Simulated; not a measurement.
# YIr2Si2, PBE: a self-consistent calculation at fixed positions

Program: an electronic-structure code (development build), plane waves with its own PAW datasets. The cell is a known structure type with other elements put in, at an estimated volume. It was generated, and needn't be a real material.

## Input

Lengths are in Å, energies in eV and positions fractional. Keys for the starting density, mixing and convergence are left out.

```yaml
crystal:
  lattice:
    - [0.0, 4.203155, 0.0]
    - [4.203155, 0.0, 0.0]
    - [2.101578, 2.101578, -4.924788]
  atoms:
    - { symbol: "Y", position: [0.0, 0.0, 0.0] }
    - { symbol: Ir, position: [0.75, 0.25, 0.5] }
    - { symbol: Ir, position: [0.25, 0.75, 0.5] }
    - { symbol: Si, position: [0.375, 0.375, 0.25] }
    - { symbol: Si, position: [0.625, 0.625, 0.75] }
kpoints:
  mp_grid: { grid: [5, 5, 4], shift: [0.5, 0.5, 0.5] }
magnetization:
  spin_polarized: false
scf:
  occupations: { method: fermi_dirac, width: 0.1389 }
  lower_state_search: "off"
hamiltonian:
  pseudopotentials: { kind: paw }
  xc: pbe
basis:
  ecutwfc: 420
```

## Result

- Free energy: -28996.2251 eV per cell, -5799.2450 eV per atom (its zero depends on the PAW datasets)
- Energy extrapolated to zero smearing: -28996.1651 eV per cell
- Valence electrons: 53
- k-points at the start of the run: 30
- Spin: not polarised

Electrons near each atom are the smooth valence density's integral over a sphere (radii in Å: Y 1.40, Ir 1.40, Si 1.40). The spheres may overlap, only waves up to 11 Å⁻¹ are summed, and the values aren't ionic charges.

| Atom | Electrons |
|---|---|
| Y 1 | 8.81 |
| Ir 2 | 16.15 |
| Ir 3 | 16.15 |
| Si 4 | 3.88 |
| Si 5 | 3.88 |

Long-wave Fourier components of the smooth valence density, as its integral over the cell times exp(-iG·r), in electrons:

| h k l | d, Å | Re | Im |
|---|---|---|---|
| 0 0 1 | 4.925 | -19.6 | 0.00 |
| 0 1 0 | 3.866 | 4.07 | 0.00 |
| 0 1 1 | 3.866 | 4.07 | 0.00 |
| 1 0 0 | 3.866 | 4.07 | 0.00 |
| 1 0 1 | 3.866 | 4.07 | 0.00 |
| 1 1 1 | 2.972 | -12.6 | 0.00 |
| 1 -1 0 | 2.972 | -12.6 | 0.00 |
| 0 1 2 | 2.587 | 5.19 | 0.00 |
| 0 1 -1 | 2.587 | 5.19 | 0.00 |
| 1 0 2 | 2.587 | 5.19 | 0.00 |
| 1 0 -1 | 2.587 | 5.19 | 0.00 |
| 1 1 0 | 2.545 | 20.7 | 0.00 |
| 1 -1 1 | 2.545 | 20.7 | 0.00 |
| 1 -1 -1 | 2.545 | 20.7 | 0.00 |

This state isn't known to be the ground state.
